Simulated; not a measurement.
# B2Fe2Cu, a composed functional: a self-consistent calculation at fixed positions

Program: an electronic-structure code (development build), plane waves with its own PAW datasets. The cell is a known structure type with other elements put in, then strained and with its atoms displaced. It was generated, and needn't be a real material.

## Input

Lengths are in Å, energies in eV and positions fractional. Keys for the starting density, mixing and convergence are left out.

```yaml
crystal:
  lattice:
    - [-0.004979, 3.389675, 0.019075]
    - [3.341024, -0.004979, -0.002467]
    - [1.671318, 1.666861, -4.523063]
  atoms:
    - { symbol: B, position: [0.36873, 0.465532, 0.176509] }
    - { symbol: B, position: [0.580947, 0.621675, 0.754683] }
    - { symbol: Fe, position: [0.711293, 0.167701, 0.522637] }
    - { symbol: Fe, position: [0.135498, 0.697786, 0.567642] }
    - { symbol: Cu, position: [0.94381, 0.923807, 0.034604] }
kpoints:
  mp_grid: { grid: [3, 4, 2], shift: [0, 0, 0] }
magnetization:
  spin_polarized: false
scf:
  occupations: { method: fermi_dirac }
hamiltonian:
  pseudopotentials: { kind: paw }
  xc: { exchange: pbe, correlation: pbe, exx: { coeff: 0.263 } }
basis:
  ecutwfc: 420
```

## Result

The hybrid ran on the mesh above. Its free energy and density were then corrected to a 6×6×4 mesh, by adding the change that a PBE run showed between the two meshes.

- Free energy: -15888.3840 eV per cell, -3177.6768 eV per atom (its zero depends on the PAW datasets)
- Valence electrons: 57
- k-points at the start of the run: 14
- Spin: not polarised

Electrons near each atom are the smooth valence density's integral over a sphere (radii in Å: B 1.15, Fe 1.40, Cu 1.40). The spheres may overlap, only waves up to 11 Å⁻¹ are summed, and the values aren't ionic charges.

| Atom | Electrons |
|---|---|
| B 1 | 2.61 |
| B 2 | 3.58 |
| Fe 3 | 16.56 |
| Fe 4 | 16.62 |
| Cu 5 | 18.54 |

Long-wave Fourier components of the smooth valence density, as its integral over the cell times exp(-iG·r), in electrons:

| h k l | d, Å | Re | Im |
|---|---|---|---|
| 0 0 1 | 4.531 | -8.65 | 4.21 |
| 1 0 0 | 3.187 | 16.7 | 7.52 |
| 1 0 1 | 3.163 | 10.4 | 0.64 |
| 0 1 1 | 3.136 | 6.94 | 3.18 |
| 0 1 0 | 3.133 | 12.8 | 8.54 |
| 1 -1 0 | 2.383 | -4.15 | -2.03 |
| 1 1 1 | 2.376 | -3.69 | -3.76 |
| 1 0 -1 | 2.268 | 6.15 | 1.98 |
| 0 0 2 | 2.266 | 25.3 | -15.5 |
| 1 0 2 | 2.243 | 12.2 | -0.74 |
| 0 1 2 | 2.242 | 20.0 | -0.42 |
| 0 1 -1 | 2.239 | 10.6 | 8.36 |
| 1 -1 -1 | 2.117 | 26.7 | 6.24 |
| 1 1 0 | 2.110 | 19.2 | 22.4 |

This state isn't known to be the ground state.
